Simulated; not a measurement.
# FeSc3C4, a composed functional: a self-consistent calculation at fixed positions

Program: an electronic-structure code (development build), plane waves with its own PAW datasets. The cell is a slab in vacuum. It was generated, and needn't be a real material.

## Input

Lengths are in Å, energies in eV and positions fractional. Keys for the starting density, mixing and convergence are left out.

```yaml
crystal:
  lattice:
    - [9.006216, 0.0, 0.0]
    - [0.668737, -3.320735, 0.0]
    - [0.0, 0.0, 15.745015]
  atoms:
    - { symbol: Fe, position: [0.060131, 0.469389, 0.032999] }
    - { symbol: Sc, position: [0.22715, 0.924628, 0.120379] }
    - { symbol: Sc, position: [0.599116, 0.722958, 0.112035] }
    - { symbol: Sc, position: [0.8717, 0.059045, 0.12895] }
    - { symbol: C, position: [0.064759, 0.466307, 0.162202] }
    - { symbol: C, position: [0.82167, 0.592786, 0.03585] }
    - { symbol: C, position: [0.400373, 0.312826, 0.079534] }
    - { symbol: C, position: [0.277849, 0.367777, 0.019027] }
kpoints:
  mp_grid: { grid: [2, 5, 1], shift: [0.5, 0.0, 0.0] }
magnetization:
  spin_polarized: false
scf:
  occupations: { method: fermi_dirac }
  lower_state_search: "off"
hamiltonian:
  pseudopotentials: { kind: paw }
  xc: { exchange: { b88: 0.42, slater: 0.58 }, correlation: lyp }
basis:
  ecutwfc: 420
```

## Result

- Free energy: -11697.4879 eV per cell, -1462.1860 eV per atom (its zero depends on the PAW datasets)
- Energy extrapolated to zero smearing: -11697.3176 eV per cell
- Valence electrons: 65
- k-points at the start of the run: 5
- Spin: not polarised

Electrons near each atom are the smooth valence density's integral over a sphere (radii in Å: Fe 1.40, Sc 1.40, C 1.06). The spheres may overlap, only waves up to 11 Å⁻¹ are summed, and the values aren't ionic charges.

| Atom | Electrons |
|---|---|
| Fe 1 | 16.00 |
| Sc 2 | 9.90 |
| Sc 3 | 9.53 |
| Sc 4 | 9.75 |
| C 5 | 3.53 |
| C 6 | 3.48 |
| C 7 | 3.93 |
| C 8 | 3.89 |

Long-wave Fourier components of the smooth valence density, as its integral over the cell times exp(-iG·r), in electrons:

| h k l | d, Å | Re | Im |
|---|---|---|---|
| 0 0 1 | 15.745 | 52.0 | -31.7 |
| 1 0 0 | 8.829 | 16.0 | -6.44 |
| 0 0 2 | 7.872 | 22.9 | -44.6 |
| 1 0 1 | 7.701 | 12.5 | -11.8 |
| 1 0 -1 | 7.701 | 14.5 | -0.68 |
| 1 0 2 | 5.876 | 6.77 | -12.7 |
| 1 0 -2 | 5.876 | 10.3 | 1.14 |
| 0 0 3 | 5.248 | -2.77 | -35.5 |
| 1 0 3 | 4.511 | 3.54 | -9.91 |
| 1 0 -3 | 4.511 | 8.42 | -0.63 |
| 2 0 0 | 4.415 | 2.40 | -6.98 |
| 2 0 1 | 4.251 | 0.14 | -5.75 |
| 2 0 -1 | 4.251 | 5.26 | -6.27 |
| 0 0 4 | 3.936 | -12.7 | -16.4 |

This state isn't known to be the ground state.
